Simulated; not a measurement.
# Si4Ru4Ho2, r2SCAN: a self-consistent calculation at fixed positions

Program: an electronic-structure code (development build), plane waves with its own PAW datasets. The cell is disordered. It was generated, and needn't be a real material.

## Input

Lengths are in Å, energies in eV and positions fractional. Keys for the starting density, mixing and convergence are left out.

```yaml
crystal:
  lattice:
    - [4.350338, 0.139991, 0.79683]
    - [0.373044, 6.655959, -0.700726]
    - [0.2156, 0.111147, 6.146683]
  atoms:
    - { symbol: Si, position: [0.676267, 0.004876, 0.402497] }
    - { symbol: Si, position: [0.547261, 0.494517, 0.922702] }
    - { symbol: Si, position: [0.389401, 0.73384, 0.731116] }
    - { symbol: Si, position: [0.977096, 0.33891, 0.050763] }
    - { symbol: Ru, position: [0.453549, 0.239836, 0.184603] }
    - { symbol: Ru, position: [0.355336, 0.232716, 0.703637] }
    - { symbol: Ru, position: [0.814297, 0.695059, 0.156205] }
    - { symbol: Ru, position: [0.234598, 0.79719, 0.383739] }
    - { symbol: Ho, position: [0.897337, 0.433261, 0.498734] }
    - { symbol: Ho, position: [0.848773, 0.974585, 0.814138] }
kpoints:
  mp_grid: { grid: [4, 3, 3], shift: [0.0, 0.5, 0.0] }
magnetization:
  spin_polarized: false
scf:
  occupations: { method: gaussian, width: 0.1759 }
  lower_state_search: standard
hamiltonian:
  pseudopotentials: { kind: paw }
  xc: r2scan
basis:
  ecutwfc: 500
```

## Result

- Free energy: -48775.0608 eV per cell, -4877.5061 eV per atom (its zero depends on the PAW datasets)
- Energy extrapolated to zero smearing: -48774.8226 eV per cell
- Valence electrons: 122
- k-points at the start of the run: 19
- Spin: not polarised

Electrons near each atom are the smooth valence density's integral over a sphere (radii in Å: Si 1.40, Ru 1.40, Ho 1.40). The spheres may overlap, only waves up to 11 Å⁻¹ are summed, and the values aren't ionic charges.

| Atom | Electrons |
|---|---|
| Si 1 | 3.68 |
| Si 2 | 3.89 |
| Si 3 | 3.50 |
| Si 4 | 3.86 |
| Ru 5 | 15.29 |
| Ru 6 | 15.32 |
| Ru 7 | 15.32 |
| Ru 8 | 15.14 |
| Ho 9 | 19.07 |
| Ho 10 | 19.11 |

Long-wave Fourier components of the smooth valence density, as its integral over the cell times exp(-iG·r), in electrons:

| h k l | d, Å | Re | Im |
|---|---|---|---|
| 0 1 0 | 6.653 | 1.26 | -5.82 |
| 0 0 1 | 5.976 | -9.63 | -1.93 |
| 0 1 -1 | 4.689 | -1.54 | -13.2 |
| 1 0 0 | 4.305 | 6.75 | 10.6 |
| 0 1 1 | 4.237 | 24.4 | 16.6 |
| 1 0 1 | 3.931 | -11.4 | 15.9 |
| 1 1 0 | 3.768 | -13.1 | 13.9 |
| 1 -1 0 | 3.478 | 3.05 | -19.5 |
| 1 1 1 | 3.405 | -9.78 | 24.6 |
| 1 -1 1 | 3.365 | 8.98 | 19.0 |
| 0 2 0 | 3.327 | -13.5 | 11.9 |
| 1 0 -1 | 3.175 | -4.90 | 4.84 |
| 0 2 -1 | 3.041 | 0.44 | -37.0 |
| 1 1 -1 | 3.007 | 5.74 | 14.3 |

This state isn't known to be the ground state.
